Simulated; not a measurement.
# C3N3FH2, a composed functional: a self-consistent calculation at fixed positions

Program: an electronic-structure code (development build), plane waves with its own PAW datasets. The system is an isolated atom, molecule or cluster in a periodic box.

## Input

Lengths are in Å, energies in eV and positions fractional. Keys for the starting density, mixing and convergence are left out.

```yaml
crystal:
  lattice:
    - [12.78518, 0.0, 0.0]
    - [0.0, 14.136647, 0.0]
    - [0.0, 0.0, 10.926035]
  atoms:
    - { symbol: C, position: [0.449350344, 0.554210446, 0.467907418], spin: 0.1429 }
    - { symbol: C, position: [0.550739105, 0.59566765, 0.475844718], spin: 0.1429 }
    - { symbol: "N", position: [0.627094535, 0.530960855, 0.521705167], spin: 0.1429 }
    - { symbol: "N", position: [0.605974668, 0.444365973, 0.551366462], spin: 0.1429 }
    - { symbol: C, position: [0.499741134, 0.41236995, 0.547508309], spin: 0.1429 }
    - { symbol: "N", position: [0.426149444, 0.46862129, 0.506674952], spin: 0.1429 }
    - { symbol: F, position: [0.372905465, 0.612884102, 0.426671768], spin: 0.1429 }
    - { symbol: H, position: [0.568295999, 0.659154356, 0.442990778], spin: 0.0 }
    - { symbol: H, position: [0.489459244, 0.340845644, 0.573328232], spin: 0.0 }
kpoints:
  mp_grid: { grid: [1, 1, 1], shift: [0, 0, 0] }
magnetization:
  spin_polarized: true
scf:
  occupations: { method: fermi_dirac }
hamiltonian:
  pseudopotentials: { kind: paw }
  xc:
    exchange: pbe
    correlation: pbe
    exx: { coeff: 0.355, omega: 0.149 }
basis:
  ecutwfc: 420
total_charge: 1
```

## Result

- Free energy: -2732.7034 eV per cell, -303.6337 eV per atom (its zero depends on the PAW datasets)
- Energy extrapolated to zero smearing: -2732.7034 eV per cell
- Valence electrons: 35
- k-points at the start of the run: 1
- Spin: collinear
- Total spin moment of the cell: about 1.0 μB

Electrons near each atom are the smooth valence density's integral over a sphere (radii in Å: C 1.06, N 1.02, F 0.96, H 0.66). The spheres may overlap, only waves up to 11 Å⁻¹ are summed, and the values aren't ionic charges. The spin moments are the program's own, from other spheres that don't overlap.

| Atom | Electrons | Spin moment, μB |
|---|---|---|
| C 1 | 5.07 | 0.00 |
| C 2 | 4.61 | 0.02 |
| N 3 | 5.31 | 0.18 |
| N 4 | 5.33 | 0.20 |
| C 5 | 4.77 | 0.02 |
| N 6 | 5.52 | 0.06 |
| F 7 | 6.82 | 0.02 |
| H 8 | 0.98 | 0.00 |
| H 9 | 0.89 | 0.00 |

Long-wave Fourier components of the smooth valence density, as its integral over the cell times exp(-iG·r), in electrons:

| h k l | d, Å | Re | Im |
|---|---|---|---|
| 0 1 0 | 14.137 | -30.0 | 4.24 |
| 1 0 0 | 12.785 | -28.6 | -0.45 |
| 0 0 1 | 10.926 | -32.4 | -0.83 |
| 1 1 0 | 9.482 | 27.0 | -3.02 |
| 1 -1 0 | 9.482 | 21.9 | 2.53 |
| 0 1 1 | 8.645 | 31.9 | -3.55 |
| 0 1 -1 | 8.645 | 23.9 | -4.07 |
| 1 0 1 | 8.306 | 23.2 | 0.54 |
| 1 0 -1 | 8.306 | 29.8 | -0.20 |
| 1 1 1 | 7.162 | -25.3 | 1.82 |
| 1 1 -1 | 7.162 | -24.4 | 4.03 |
| 1 -1 1 | 7.162 | -14.7 | -1.04 |
| 1 -1 -1 | 7.162 | -26.6 | -3.17 |
| 0 2 0 | 7.068 | 17.8 | -5.90 |

This state isn't known to be the ground state.
